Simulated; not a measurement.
# Bi4La2Au2, a composed functional: a self-consistent calculation at fixed positions

Program: an electronic-structure code (development build), plane waves with its own PAW datasets. The cell is disordered. It was generated, and needn't be a real material.

## Input

Lengths are in Å, energies in eV and positions fractional. Keys for the starting density, mixing and convergence are left out.

```yaml
crystal:
  lattice:
    - [5.198547, -0.43048, -1.739761]
    - [-0.356215, 6.770388, -0.641195]
    - [0.717548, 0.133867, 5.824056]
  atoms:
    - { symbol: Bi, position: [0.188703, 0.725372, 0.573812] }
    - { symbol: Bi, position: [0.387714, 0.400073, 0.384612] }
    - { symbol: La, position: [0.923442, 0.060318, 0.297882] }
    - { symbol: La, position: [0.348909, 0.121432, 0.917459] }
    - { symbol: Bi, position: [0.784563, 0.520246, 0.161389] }
    - { symbol: Bi, position: [0.245637, 0.686061, 0.069063] }
    - { symbol: Au, position: [0.809895, 0.891934, 0.768225] }
    - { symbol: Au, position: [0.786384, 0.311101, 0.713311] }
kpoints:
  mp_grid: { grid: [4, 3, 3], shift: [0.0, 0.5, 0.0] }
magnetization:
  spin_polarized: false
scf:
  occupations: { method: fermi_dirac }
  lower_state_search: "off"
hamiltonian:
  pseudopotentials: { kind: paw }
  xc:
    exchange: { pbe: { weight: 1.0, kappa: 0.75, mu: 0.2525 } }
    correlation: lyp
basis:
  ecutwfc: 420
```

## Result

- Free energy: -88654.6661 eV per cell, -11081.8333 eV per atom (its zero depends on the PAW datasets)
- Energy extrapolated to zero smearing: -88654.5720 eV per cell
- Valence electrons: 120
- k-points at the start of the run: 19
- Spin: not polarised

Electrons near each atom are the smooth valence density's integral over a sphere (radii in Å: Bi 1.40, La 1.40, Au 1.40). The spheres may overlap, only waves up to 11 Å⁻¹ are summed, and the values aren't ionic charges.

| Atom | Electrons |
|---|---|
| Bi 1 | 13.10 |
| Bi 2 | 13.17 |
| La 3 | 8.32 |
| La 4 | 8.34 |
| Bi 5 | 13.06 |
| Bi 6 | 13.11 |
| Au 7 | 17.91 |
| Au 8 | 17.92 |

Long-wave Fourier components of the smooth valence density, as its integral over the cell times exp(-iG·r), in electrons:

| h k l | d, Å | Re | Im |
|---|---|---|---|
| 0 1 0 | 6.744 | -9.05 | 4.37 |
| 0 0 1 | 5.723 | 0.12 | 10.6 |
| 1 0 0 | 5.351 | 10.2 | 9.05 |
| 0 1 -1 | 4.594 | 3.14 | -12.9 |
| 1 -1 0 | 4.450 | -7.40 | -4.97 |
| 1 0 -1 | 4.394 | 17.3 | -3.78 |
| 0 1 1 | 4.165 | 3.80 | 24.2 |
| 1 1 0 | 3.974 | 24.4 | 14.6 |
| 1 -1 -1 | 3.714 | -0.04 | 5.38 |
| 1 1 -1 | 3.650 | -5.65 | -10.6 |
| 1 0 1 | 3.555 | -17.8 | 9.16 |
| 0 2 0 | 3.372 | -6.13 | 10.6 |
| 1 -1 1 | 3.341 | -6.35 | -13.8 |
| 0 2 -1 | 3.040 | 23.6 | 4.70 |

This state isn't known to be the ground state.
